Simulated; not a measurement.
# Cs2H2, PBE: a self-consistent calculation at fixed positions

Program: an electronic-structure code (development build), plane waves with its own PAW datasets. The cell is a slab in vacuum. It was generated, and needn't be a real material.

## Input

Lengths are in Å, energies in eV and positions fractional. Keys for the starting density, mixing and convergence are left out.

```yaml
crystal:
  lattice:
    - [4.484562, 0.0, 0.0]
    - [-2.154324, 3.927506, 0.0]
    - [0.0, 0.0, 19.739704]
  atoms:
    - { symbol: Cs, position: [0.900445, 0.069595, 0.050186] }
    - { symbol: Cs, position: [0.589745, 0.424129, 0.243897] }
    - { symbol: H, position: [0.256792, 0.748653, 0.142556] }
    - { symbol: H, position: [0.920468, 0.071565, 0.331933] }
kpoints:
  mp_grid: { grid: [5, 5, 1], shift: [0.0, 0.5, 0.0] }
magnetization:
  spin_polarized: false
scf:
  occupations: { method: fermi_dirac }
  lower_state_search: "off"
hamiltonian:
  pseudopotentials: { kind: paw }
  xc: pbe
basis:
  ecutwfc: 420
```

## Result

- Free energy: -11372.3964 eV per cell, -2843.0991 eV per atom (its zero depends on the PAW datasets)
- Energy extrapolated to zero smearing: -11372.3436 eV per cell
- Valence electrons: 20
- k-points at the start of the run: 13
- Spin: not polarised

Electrons near each atom are the smooth valence density's integral over a sphere (radii in Å: Cs 1.40, H 0.66). The spheres may overlap, only waves up to 11 Å⁻¹ are summed, and the values aren't ionic charges.

| Atom | Electrons |
|---|---|
| Cs 1 | 6.67 |
| Cs 2 | 6.68 |
| H 3 | 0.58 |
| H 4 | 0.54 |

Long-wave Fourier components of the smooth valence density, as its integral over the cell times exp(-iG·r), in electrons:

| h k l | d, Å | Re | Im |
|---|---|---|---|
| 0 0 1 | 19.740 | 8.60 | -13.1 |
| 0 0 2 | 9.870 | -2.31 | -5.37 |
| 0 0 3 | 6.580 | 3.23 | 0.72 |
| 0 0 4 | 4.935 | 5.88 | -4.99 |
| 0 0 5 | 3.948 | 0.13 | -7.39 |
| 1 0 0 | 3.932 | 0.63 | 4.53 |
| 0 1 0 | 3.928 | 0.92 | -3.40 |
| 1 -1 0 | 3.857 | 3.95 | 0.86 |
| 1 0 1 | 3.856 | 5.65 | 3.66 |
| 1 0 -1 | 3.856 | 0.05 | -0.27 |
| 0 1 1 | 3.852 | 1.05 | 0.96 |
| 0 1 -1 | 3.852 | 5.45 | -3.00 |
| 1 -1 1 | 3.785 | -0.70 | 0.57 |
| 1 -1 -1 | 3.785 | 3.08 | 5.69 |

This state isn't known to be the ground state.
